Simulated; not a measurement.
# Si10Ce5Ag10, PBE: a self-consistent calculation at fixed positions

Program: an electronic-structure code (development build), plane waves with its own PAW datasets. The cell is a slab in vacuum. It was generated, and needn't be a real material.

## Input

Lengths are in Å, energies in eV and positions fractional. Keys for the starting density, mixing and convergence are left out.

```yaml
crystal:
  lattice:
    - [5.835832, 0.0, 0.0]
    - [-2.982632, -7.778303, 0.0]
    - [0.0, 0.0, 25.83389265]
  atoms:
    - { symbol: Si, position: [0.283014, 0.337065, 0.32902514] }
    - { symbol: Si, position: [0.922412, 0.593933, 0.40884244] }
    - { symbol: Si, position: [0.549337, 0.868415, 0.48098225] }
    - { symbol: Si, position: [0.202476, 0.157174, 0.55933594] }
    - { symbol: Si, position: [0.843396, 0.445161, 0.63707997] }
    - { symbol: Si, position: [0.511346, 0.830314, 0.3327202] }
    - { symbol: Si, position: [0.159262, 0.105662, 0.402085] }
    - { symbol: Si, position: [0.838883, 0.384126, 0.47827704] }
    - { symbol: Si, position: [0.486308, 0.666966, 0.55732207] }
    - { symbol: Si, position: [0.099639, 0.94888, 0.62772351] }
    - { symbol: Ce, position: [0.740342, 0.211744, 0.36787079] }
    - { symbol: Ce, position: [0.392697, 0.507114, 0.43879426] }
    - { symbol: Ce, position: [0.011149, 0.77418, 0.51656948] }
    - { symbol: Ce, position: [0.632106, 0.074051, 0.59469668] }
    - { symbol: Ce, position: [0.258943, 0.31679, 0.67097487] }
    - { symbol: Ag, position: [0.653624, 0.584977, 0.33053331] }
    - { symbol: Ag, position: [0.299817, 0.858705, 0.40805754] }
    - { symbol: Ag, position: [0.938804, 0.137936, 0.48615132] }
    - { symbol: Ag, position: [0.590718, 0.41535, 0.55618741] }
    - { symbol: Ag, position: [0.199791, 0.685816, 0.62518167] }
    - { symbol: Ag, position: [0.147013, 0.557906, 0.33586278] }
    - { symbol: Ag, position: [0.776277, 0.836539, 0.40995333] }
    - { symbol: Ag, position: [0.450543, 0.147974, 0.47824437] }
    - { symbol: Ag, position: [0.064526, 0.413505, 0.55624533] }
    - { symbol: Ag, position: [0.733795, 0.698089, 0.63019034] }
kpoints:
  mp_grid: { grid: [4, 3, 1], shift: [0.0, 0.5, 0.0] }
magnetization:
  spin_polarized: false
scf:
  occupations: { method: fermi_dirac, width: 0.0808 }
  lower_state_search: "off"
hamiltonian:
  pseudopotentials: { kind: paw }
  xc: pbe
efield:
  axis: 3
  dipole_correction: true
basis:
  ecutwfc: 420
```

## Result

- Free energy: -115140.8553 eV per cell, -4605.6342 eV per atom (its zero depends on the PAW datasets)
- Energy extrapolated to zero smearing: -115140.4196 eV per cell
- Valence electrons: 290
- k-points at the start of the run: 7
- Spin: not polarised

Electrons near each atom are the smooth valence density's integral over a sphere (radii in Å: Si 1.40, Ce 1.40, Ag 1.40). The spheres may overlap, only waves up to 11 Å⁻¹ are summed, and the values aren't ionic charges.

| Atom | Electrons |
|---|---|
| Si 1 | 3.44 |
| Si 2 | 3.71 |
| Si 3 | 3.70 |
| Si 4 | 3.66 |
| Si 5 | 3.58 |
| Si 6 | 3.41 |
| Si 7 | 3.43 |
| Si 8 | 3.80 |
| Si 9 | 3.67 |
| Si 10 | 3.49 |
| Ce 11 | 9.31 |
| Ce 12 | 9.38 |
| Ce 13 | 9.36 |
| Ce 14 | 9.32 |
| Ce 15 | 9.29 |
| Ag 16 | 18.27 |
| Ag 17 | 18.53 |
| Ag 18 | 18.48 |
| Ag 19 | 18.47 |
| Ag 20 | 18.38 |
| Ag 21 | 18.42 |
| Ag 22 | 18.51 |
| Ag 23 | 18.40 |
| Ag 24 | 18.46 |
| Ag 25 | 18.39 |

Long-wave Fourier components of the smooth valence density, as the integral over the cell of the density times exp(-iG·r), in electrons:

| h k l | d, Å | Re | Im |
|---|---|---|---|
| 0 0 1 | 25.834 | -227 | -15.7 |
| 0 0 2 | 12.917 | 87.0 | 12.3 |
| 0 0 3 | 8.611 | 27.4 | 6.33 |
| 0 1 0 | 7.778 | -33.9 | 18.7 |
| 0 1 1 | 7.448 | 25.5 | -7.97 |
| 0 1 -1 | 7.448 | 4.46 | -4.55 |
| 0 1 2 | 6.663 | 10.1 | -5.09 |
| 0 1 -2 | 6.663 | 34.2 | -40.5 |
| 0 0 4 | 6.458 | -56.1 | -17.7 |
| 0 1 3 | 5.772 | -31.5 | 6.82 |
| 0 1 -3 | 5.772 | -47.7 | 92.4 |
| 1 -1 0 | 5.479 | -0.95 | 2.82 |
| 1 0 0 | 5.449 | -1.11 | 3.18 |
| 1 -1 1 | 5.360 | 9.61 | 4.06 |

This state isn't known to be the ground state. Spin polarisation was switched off, and a magnetic state may lie much lower.
